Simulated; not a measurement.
# Se4TiZr, r2SCAN: a self-consistent calculation at fixed positions

Program: an electronic-structure code (development build), plane waves with its own PAW datasets. The cell is strained, with displaced atoms. It was generated, and needn't be a real material.

## Input

Lengths are in Å, energies in eV and positions fractional. Keys for the starting density, mixing and convergence are left out.

```yaml
crystal:
  lattice:
    - [6.052379, -0.157611, -0.144504]
    - [-0.094799, 3.758539, -0.062544]
    - [-0.146873, -0.105688, 6.121305]
  atoms:
    - { symbol: Se, position: [0.256975, 0.018603, 0.334972] }
    - { symbol: Se, position: [0.754124, 0.020295, 0.671455] }
    - { symbol: Ti, position: [0.015798, 0.001964, 0.005988] }
    - { symbol: Se, position: [0.272783, 0.506071, 0.832172] }
    - { symbol: Se, position: [0.759958, 0.529093, 0.168762] }
    - { symbol: Zr, position: [0.968822, 0.488978, 0.501278] }
kpoints:
  mp_grid: { grid: [3, 5, 3], shift: [0.0, 0.0, 0.5] }
magnetization:
  spin_polarized: false
scf:
  occupations: { method: methfessel_paxton, width: 0.0287 }
  lower_state_search: "off"
hamiltonian:
  pseudopotentials: { kind: paw }
  xc: r2scan
basis:
  ecutwfc: 500
```

## Result

- Free energy: -28619.4043 eV per cell, -4769.9007 eV per atom (its zero depends on the PAW datasets)
- Energy extrapolated to zero smearing: -28619.4043 eV per cell
- Valence electrons: 88
- k-points at the start of the run: 23
- Spin: not polarised

Electrons near each atom are the smooth valence density's integral over a sphere (radii in Å: Se 1.40, Ti 1.40, Zr 1.40). The spheres may overlap, only waves up to 11 Å⁻¹ are summed, and the values aren't ionic charges.

| Atom | Electrons |
|---|---|
| Se 1 | 15.13 |
| Se 2 | 15.30 |
| Ti 3 | 10.82 |
| Se 4 | 15.05 |
| Se 5 | 15.26 |
| Zr 6 | 10.21 |

Long-wave Fourier components of the smooth valence density, as its integral over the cell times exp(-iG·r), in electrons:

| h k l | d, Å | Re | Im |
|---|---|---|---|
| 0 0 1 | 6.113 | 0.53 | -0.08 |
| 1 0 0 | 6.041 | 18.3 | 0.94 |
| 1 0 -1 | 4.407 | 0.73 | -0.24 |
| 1 0 1 | 4.195 | 0.44 | -3.83 |
| 0 1 0 | 3.753 | 1.10 | -0.91 |
| 1 -1 0 | 3.266 | 3.51 | -1.49 |
| 0 1 -1 | 3.251 | -9.95 | 3.21 |
| 0 1 1 | 3.148 | -6.75 | 2.70 |
| 1 1 0 | 3.115 | 0.66 | -2.29 |
| 0 0 2 | 3.057 | -9.67 | -0.15 |
| 2 0 0 | 3.021 | -30.7 | 6.83 |
| 1 -1 1 | 2.886 | -23.3 | -1.57 |
| 1 -1 -1 | 2.875 | 50.6 | 2.57 |
| 1 1 -1 | 2.840 | 47.8 | -5.33 |

This state isn't known to be the ground state.
